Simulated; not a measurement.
# TeO2Dy2, PBE: a self-consistent calculation at fixed positions

Program: an electronic-structure code (development build), plane waves with its own PAW datasets. The cell is strained, with displaced atoms. It was generated, and needn't be a real material.

## Input

Lengths are in Å, energies in eV and positions fractional. Keys for the starting density, mixing and convergence are left out.

```yaml
crystal:
  lattice:
    - [-0.044698, 3.80658, 0.032309]
    - [3.823567, -0.044698, -0.009906]
    - [1.905093, 1.829872, -5.8914]
  atoms:
    - { symbol: Te, position: [0.998421, 0.006632, 0.995647] }
    - { symbol: O, position: [0.248356, 0.747526, 0.489835] }
    - { symbol: O, position: [0.715117, 0.23934, 0.499177] }
    - { symbol: Dy, position: [0.341305, 0.355321, 0.328947] }
    - { symbol: Dy, position: [0.645342, 0.666282, 0.674148] }
kpoints:
  mp_grid: { grid: [5, 5, 3], shift: [0.0, 0.0, 0.0] }
magnetization:
  spin_polarized: false
scf:
  occupations: { method: fermi_dirac }
  lower_state_search: "off"
hamiltonian:
  pseudopotentials: { kind: paw }
  xc: pbe
basis:
  ecutwfc: 420
```

## Result

- Free energy: -29326.0440 eV per cell, -5865.2088 eV per atom (its zero depends on the PAW datasets)
- Energy extrapolated to zero smearing: -29325.4107 eV per cell
- Valence electrons: 68
- k-points at the start of the run: 38
- Spin: not polarised

Electrons near each atom are the smooth valence density's integral over a sphere (radii in Å: Te 1.40, O 0.95, Dy 1.40). The spheres may overlap, only waves up to 11 Å⁻¹ are summed, and the values aren't ionic charges.

| Atom | Electrons |
|---|---|
| Te 1 | 14.20 |
| O 2 | 5.81 |
| O 3 | 5.82 |
| Dy 4 | 18.37 |
| Dy 5 | 18.22 |

Long-wave Fourier components of the smooth valence density, as its integral over the cell times exp(-iG·r), in electrons:

| h k l | d, Å | Re | Im |
|---|---|---|---|
| 0 0 1 | 5.902 | -13.7 | 0.14 |
| 0 1 1 | 3.642 | -2.41 | 0.89 |
| 1 0 0 | 3.640 | -6.55 | -0.71 |
| 0 1 0 | 3.631 | -4.74 | 0.64 |
| 1 0 1 | 3.604 | -1.20 | 0.11 |
| 0 0 2 | 2.951 | 4.01 | 1.41 |
| 1 0 -1 | 2.759 | 33.5 | 1.17 |
| 0 1 2 | 2.749 | 32.0 | -1.98 |
| 0 1 -1 | 2.735 | 31.6 | -1.96 |
| 1 -1 0 | 2.729 | 23.6 | 2.40 |
| 1 0 2 | 2.712 | 31.6 | 1.02 |
| 1 1 1 | 2.666 | 23.2 | -2.42 |
| 1 -1 -1 | 2.492 | 5.91 | -0.68 |
| 1 -1 1 | 2.462 | 4.97 | 0.41 |

This state isn't known to be the ground state.
